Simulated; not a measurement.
# Ga5Nd, a composed functional: a self-consistent calculation at fixed positions

Program: an electronic-structure code (development build), plane waves with its own PAW datasets. The cell is a known structure type with other elements put in, at an estimated volume. It was generated, and needn't be a real material.

## Input

Lengths are in Å, energies in eV and positions fractional. Keys for the starting density, mixing and convergence are left out.

```yaml
crystal:
  lattice:
    - [2.840791, 4.920391, 0.0]
    - [-2.840791, 4.920391, 0.0]
    - [0.0, 0.0, 4.423788]
  atoms:
    - { symbol: Ga, position: [0.3333, 0.3334, 0.0] }
    - { symbol: Ga, position: [0.6666, 0.6667, 0.0] }
    - { symbol: Nd, position: [0.0, 0.0, 0.0] }
    - { symbol: Ga, position: [0.5, 0.5, 0.5] }
    - { symbol: Ga, position: [0.5, 0.0, 0.5] }
    - { symbol: Ga, position: [0.0, 0.5, 0.5] }
kpoints:
  mp_grid: { grid: [4, 4, 4], shift: [0.0, 0.0, 0.0] }
magnetization:
  spin_polarized: false
scf:
  occupations: { method: fermi_dirac }
  lower_state_search: "off"
hamiltonian:
  pseudopotentials: { kind: paw }
  xc:
    exchange: { pbe: { weight: 1.0, kappa: 0.997, mu: 0.2617 } }
    correlation: pbe
basis:
  ecutwfc: 420
```

## Result

- Free energy: -26404.6603 eV per cell, -4400.7767 eV per atom (its zero depends on the PAW datasets)
- Energy extrapolated to zero smearing: -26404.3407 eV per cell
- Valence electrons: 79
- k-points at the start of the run: 21
- Spin: not polarised

Electrons near each atom are the smooth valence density's integral over a sphere (radii in Å: Ga 1.40, Nd 1.40). The spheres may overlap, only waves up to 11 Å⁻¹ are summed, and the values aren't ionic charges.

| Atom | Electrons |
|---|---|
| Ga 1 | 12.01 |
| Ga 2 | 12.01 |
| Nd 3 | 11.57 |
| Ga 4 | 11.97 |
| Ga 5 | 11.97 |
| Ga 6 | 11.97 |

Long-wave Fourier components of the smooth valence density, as its integral over the cell times exp(-iG·r), in electrons:

| h k l | d, Å | Re | Im |
|---|---|---|---|
| 0 1 0 | 4.920 | -12.1 | 0.00 |
| 1 0 0 | 4.920 | -12.1 | 0.00 |
| 1 1 0 | 4.920 | -12.1 | 0.00 |
| 0 0 1 | 4.424 | -1.30 | 0.00 |
| 0 1 1 | 3.290 | 7.28 | 0.00 |
| 0 1 -1 | 3.290 | 7.28 | 0.00 |
| 1 0 1 | 3.290 | 7.28 | 0.00 |
| 1 0 -1 | 3.290 | 7.28 | 0.00 |
| 1 1 1 | 3.290 | 7.28 | 0.00 |
| 1 1 -1 | 3.290 | 7.28 | 0.00 |
| 1 -1 0 | 2.841 | 14.8 | 0.01 |
| 1 2 0 | 2.841 | 14.8 | -0.01 |
| 2 1 0 | 2.841 | 14.8 | 0.01 |
| 0 2 0 | 2.460 | 20.9 | 0.01 |

This state isn't known to be the ground state.
